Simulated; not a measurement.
# NiMn3N, r2SCAN: a self-consistent calculation at fixed positions

Program: an electronic-structure code (development build), plane waves with its own PAW datasets. The cell is strained, with displaced atoms. It was generated, and needn't be a real material.

## Input

Lengths are in Å, energies in eV and positions fractional. Keys for the starting density, mixing and convergence are left out.

```yaml
crystal:
  lattice:
    - [3.921033, 0.002683, -0.002474]
    - [0.002683, 3.863155, 0.011494]
    - [-0.002474, 0.011494, 3.901771]
  atoms:
    - { symbol: Ni, position: [0.989199, 0.998387, 0.989629] }
    - { symbol: Mn, position: [0.998757, 0.477382, 0.492051] }
    - { symbol: Mn, position: [0.498101, 0.004993, 0.513678] }
    - { symbol: Mn, position: [0.471436, 0.480078, 0.024534] }
    - { symbol: "N", position: [0.489754, 0.483405, 0.526563] }
kpoints:
  mp_grid: { grid: [5, 5, 5], shift: [0.5, 0.0, 0.0] }
magnetization:
  spin_polarized: false
scf:
  occupations: { method: fermi_dirac }
  lower_state_search: "off"
hamiltonian:
  pseudopotentials: { kind: paw }
  xc: r2scan
basis:
  ecutwfc: 500
```

## Result

- Free energy: -17939.9340 eV per cell, -3587.9868 eV per atom (its zero depends on the PAW datasets)
- Energy extrapolated to zero smearing: -17939.8019 eV per cell
- Valence electrons: 68
- k-points at the start of the run: 63
- Spin: not polarised

Electrons near each atom are the smooth valence density's integral over a sphere (radii in Å: Ni 1.38, Mn 1.40, N 1.02). The spheres may overlap, only waves up to 11 Å⁻¹ are summed, and the values aren't ionic charges.

| Atom | Electrons |
|---|---|
| Ni 1 | 17.50 |
| Mn 2 | 14.86 |
| Mn 3 | 14.97 |
| Mn 4 | 14.88 |
| N 5 | 5.20 |

Long-wave Fourier components of the smooth valence density, as the integral over the cell of the density times exp(-iG·r), in electrons:

| h k l | d, Å | Re | Im |
|---|---|---|---|
| 1 0 0 | 3.921 | -0.46 | -1.42 |
| 0 0 1 | 3.902 | -0.68 | 0.21 |
| 0 1 0 | 3.863 | -0.36 | -3.82 |
| 1 0 -1 | 2.768 | 6.71 | -1.11 |
| 1 0 1 | 2.764 | 6.13 | -0.13 |
| 1 1 0 | 2.754 | 5.84 | 3.24 |
| 0 1 1 | 2.753 | 6.11 | 4.13 |
| 1 -1 0 | 2.750 | 6.32 | 2.05 |
| 0 1 -1 | 2.737 | 6.46 | -2.22 |
| 1 1 1 | 2.253 | 33.6 | 3.65 |
| 1 -1 -1 | 2.253 | 33.6 | 0.87 |
| 1 1 -1 | 2.246 | 33.1 | 4.37 |
| 1 -1 1 | 2.242 | 33.7 | 0.04 |
| 2 0 0 | 1.960 | 33.7 | 4.49 |

This state isn't known to be the ground state. Spin polarisation was switched off, and a magnetic state may lie much lower.
